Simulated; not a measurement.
# I2Tm2O2, PBE +U: a self-consistent calculation at fixed positions

Program: an electronic-structure code (development build), plane waves with its own PAW datasets. The cell is strained, with displaced atoms. It was generated, and needn't be a real material.

## Input

Lengths are in Å, energies in eV and positions fractional. Keys for the starting density, mixing and convergence are left out.

```yaml
crystal:
  lattice:
    - [3.955585, -0.00637, -0.042348]
    - [-0.00637, 3.937427, 0.010781]
    - [-0.099862, 0.025422, 9.139475]
  atoms:
    - { symbol: I, position: [0.033573, 0.486747, 0.666229] }
    - { symbol: I, position: [0.448162, 0.962015, 0.323452] }
    - { symbol: Tm, position: [0.049632, 0.51318, 0.10364], spin: 2.0 }
    - { symbol: Tm, position: [0.43501, 0.97553, 0.888048], spin: 2.0 }
    - { symbol: O, position: [0.92003, 0.993437, 0.97834] }
    - { symbol: O, position: [0.538872, 0.486202, 0.981975] }
kpoints:
  mp_grid: { grid: [5, 5, 2], shift: [0.0, 0.0, 0.0] }
magnetization:
  spin_polarized: true
scf:
  occupations: { method: cold, width: 0.2326 }
hamiltonian:
  pseudopotentials: { kind: paw }
  xc: pbe
  hubbard:
    sites: [{ species: Tm, l: f, u_eff: 3.22 }]
    projectors: all-electron-ortho-atomic
basis:
  ecutwfc: 420
```

## Result

- Free energy: -41991.0719 eV per cell, -6998.5120 eV per atom (its zero depends on the PAW datasets)
- Energy extrapolated to zero smearing: -41991.0678 eV per cell
- Valence electrons: 92
- k-points at the start of the run: 26
- Spin: collinear
- Total spin moment of the cell: about 3.9 μB

Electrons near each atom are the smooth valence density's integral over a sphere (radii in Å: I 1.40, Tm 1.40, O 0.95). The spheres may overlap, only waves up to 11 Å⁻¹ are summed, and the values aren't ionic charges. The spin moments are the program's own, from other spheres that don't overlap.

| Atom | Electrons | Spin moment, μB |
|---|---|---|
| I 1 | 15.12 | 0.01 |
| I 2 | 15.11 | 0.03 |
| Tm 3 | 20.82 | 1.79 |
| Tm 4 | 21.04 | 1.90 |
| O 5 | 5.76 | 0.03 |
| O 6 | 5.76 | 0.03 |

Long-wave Fourier components of the smooth valence density, as its integral over the cell times exp(-iG·r), in electrons:

| h k l | d, Å | Re | Im |
|---|---|---|---|
| 0 0 1 | 9.138 | 30.3 | 1.87 |
| 0 0 2 | 4.569 | 3.99 | 2.15 |
| 1 0 0 | 3.955 | 0.52 | -15.4 |
| 0 1 0 | 3.937 | -0.47 | 5.88 |
| 1 0 -1 | 3.659 | 0.17 | -2.81 |
| 0 1 1 | 3.623 | 2.65 | 3.31 |
| 0 1 -1 | 3.609 | -2.40 | 1.04 |
| 1 0 1 | 3.601 | -0.79 | -3.06 |
| 0 0 3 | 3.046 | 14.9 | 4.26 |
| 1 0 -2 | 3.023 | 0.63 | 48.8 |
| 0 1 2 | 2.991 | -6.30 | 46.4 |
| 0 1 -2 | 2.975 | 1.08 | -47.3 |
| 1 0 2 | 2.959 | 3.41 | -40.2 |
| 1 -1 0 | 2.795 | -39.5 | 2.08 |

This state isn't known to be the ground state. An open f shell has many self-consistent states, and a run often ends in a higher one.
